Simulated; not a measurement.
# La4Mg2Sn2, r2SCAN: a self-consistent calculation at fixed positions

Program: an electronic-structure code (development build), plane waves with its own PAW datasets. The cell is a known structure type with other elements put in, at an estimated volume. It was generated, and needn't be a real material.

## Input

Lengths are in Å, energies in eV and positions fractional. Keys for the starting density, mixing and convergence are left out.

```yaml
crystal:
  lattice:
    - [5.520676, 0.0, 0.0]
    - [-2.760338, 4.78105, 0.0]
    - [0.0, 0.0, 11.038946]
  atoms:
    - { symbol: La, position: [0.3333, 0.6667, 0.5797] }
    - { symbol: La, position: [0.6666, 0.3333, 0.0797] }
    - { symbol: La, position: [0.3333, 0.6667, 0.9203] }
    - { symbol: La, position: [0.6667, 0.3334, 0.4203] }
    - { symbol: Mg, position: [0.0, 0.0, 0.25] }
    - { symbol: Mg, position: [0.0, 0.0, 0.75] }
    - { symbol: Sn, position: [0.3333, 0.6667, 0.25] }
    - { symbol: Sn, position: [0.6666, 0.3333, 0.75] }
kpoints:
  mp_grid: { grid: [4, 4, 2], shift: [0.0, 0.0, 0.5] }
magnetization:
  spin_polarized: false
scf:
  occupations: { method: gaussian, width: 0.028 }
  lower_state_search: "off"
hamiltonian:
  pseudopotentials: { kind: paw }
  xc: r2scan
basis:
  ecutwfc: 500
```

## Result

- Free energy: -40990.4036 eV per cell, -5123.8004 eV per atom (its zero depends on the PAW datasets)
- Energy extrapolated to zero smearing: -40990.3980 eV per cell
- Valence electrons: 92
- k-points at the start of the run: 16
- Spin: not polarised

Electrons near each atom are the smooth valence density's integral over a sphere (radii in Å: La 1.40, Mg 1.40, Sn 1.40). The spheres may overlap, only waves up to 11 Å⁻¹ are summed, and the values aren't ionic charges.

| Atom | Electrons |
|---|---|
| La 1 | 8.17 |
| La 2 | 8.17 |
| La 3 | 8.17 |
| La 4 | 8.17 |
| Mg 5 | 8.74 |
| Mg 6 | 8.74 |
| Sn 7 | 12.19 |
| Sn 8 | 12.19 |

Long-wave Fourier components of the smooth valence density, as its integral over the cell times exp(-iG·r), in electrons:

| h k l | d, Å | Re | Im |
|---|---|---|---|
| 0 0 2 | 5.519 | -24.3 | 0.00 |
| 0 1 0 | 4.781 | -8.08 | 0.00 |
| 1 0 0 | 4.781 | -8.08 | -0.01 |
| 1 -1 0 | 4.781 | -8.09 | -0.01 |
| 0 1 1 | 4.387 | 7.69 | 0.00 |
| 0 1 -1 | 4.387 | -7.68 | 0.00 |
| 1 0 1 | 4.387 | -7.68 | -0.01 |
| 1 0 -1 | 4.387 | 7.68 | 0.00 |
| 1 -1 1 | 4.387 | 7.68 | 0.00 |
| 1 -1 -1 | 4.387 | -7.68 | 0.00 |
| 0 1 2 | 3.614 | -11.2 | 0.00 |
| 0 1 -2 | 3.614 | -11.2 | 0.00 |
| 1 0 2 | 3.614 | -11.2 | 0.00 |
| 1 0 -2 | 3.614 | -11.2 | 0.00 |

This state isn't known to be the ground state.
